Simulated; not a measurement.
# Tb2Cs2Cd2Cl6, PBE: a self-consistent calculation at fixed positions

Program: an electronic-structure code (development build), plane waves with its own PAW datasets. The cell is a known structure type with other elements put in, then strained and with its atoms displaced. It was generated, and needn't be a real material.

## Input

Lengths are in Å, energies in eV and positions fractional. Keys for the starting density, mixing and convergence are left out.

```yaml
crystal:
  lattice:
    - [4.22918, -0.007456, -0.007403]
    - [2.12844, -7.885946, -0.013463]
    - [0.019302, -0.0137, -11.034746]
  atoms:
    - { symbol: Tb, position: [0.994573, 0.007595, 0.004464] }
    - { symbol: Tb, position: [0.989372, 0.003167, 0.493791] }
    - { symbol: Cs, position: [0.721767, 0.515595, 0.750633] }
    - { symbol: Cs, position: [0.264398, 0.490627, 0.249873] }
    - { symbol: Cd, position: [0.457155, 0.082839, 0.746842] }
    - { symbol: Cd, position: [0.542156, 0.913526, 0.254295] }
    - { symbol: Cl, position: [0.386204, 0.240172, 0.949464] }
    - { symbol: Cl, position: [0.62642, 0.759686, 0.444941] }
    - { symbol: Cl, position: [0.640405, 0.764232, 0.040336] }
    - { symbol: Cl, position: [0.393851, 0.247518, 0.55914] }
    - { symbol: Cl, position: [0.062397, 0.889192, 0.748889] }
    - { symbol: Cl, position: [0.959453, 0.121203, 0.254153] }
kpoints:
  mp_grid: { grid: [5, 3, 2], shift: [0.0, 0.0, 0.0] }
magnetization:
  spin_polarized: false
scf:
  occupations: { method: fermi_dirac }
  lower_state_search: "off"
hamiltonian:
  pseudopotentials: { kind: paw }
  xc: pbe
basis:
  ecutwfc: 420
```

## Result

- Free energy: -54218.9108 eV per cell, -4518.2426 eV per atom (its zero depends on the PAW datasets)
- Energy extrapolated to zero smearing: -54218.0105 eV per cell
- Valence electrons: 138
- k-points at the start of the run: 16
- Spin: not polarised

Electrons near each atom are the smooth valence density's integral over a sphere (radii in Å: Tb 1.40, Cs 1.40, Cd 1.40, Cl 1.28). The spheres may overlap, only waves up to 11 Å⁻¹ are summed, and the values aren't ionic charges.

| Atom | Electrons |
|---|---|
| Tb 1 | 16.88 |
| Tb 2 | 16.90 |
| Cs 3 | 6.69 |
| Cs 4 | 6.69 |
| Cd 5 | 18.90 |
| Cd 6 | 18.90 |
| Cl 7 | 6.26 |
| Cl 8 | 6.29 |
| Cl 9 | 6.25 |
| Cl 10 | 6.28 |
| Cl 11 | 6.28 |
| Cl 12 | 6.29 |

Long-wave Fourier components of the smooth valence density, as its integral over the cell times exp(-iG·r), in electrons:

| h k l | d, Å | Re | Im |
|---|---|---|---|
| 0 0 1 | 11.035 | -0.75 | -0.66 |
| 0 1 0 | 7.882 | 63.1 | -0.81 |
| 0 1 1 | 6.421 | 16.4 | -1.12 |
| 0 1 -1 | 6.406 | -17.3 | 0.38 |
| 0 0 2 | 5.517 | -8.87 | 1.24 |
| 0 1 2 | 4.525 | 2.93 | -0.02 |
| 0 1 -2 | 4.515 | 6.48 | -1.47 |
| 1 1 0 | 4.088 | -7.32 | 0.50 |
| 1 0 0 | 4.081 | -8.64 | 1.76 |
| 0 2 0 | 3.941 | 34.0 | -1.24 |
| 1 1 1 | 3.839 | -7.03 | -1.01 |
| 1 0 1 | 3.831 | 7.13 | -2.39 |
| 1 1 -1 | 3.829 | 6.53 | -0.27 |
| 1 0 -1 | 3.824 | -5.49 | 1.72 |

This state isn't known to be the ground state.
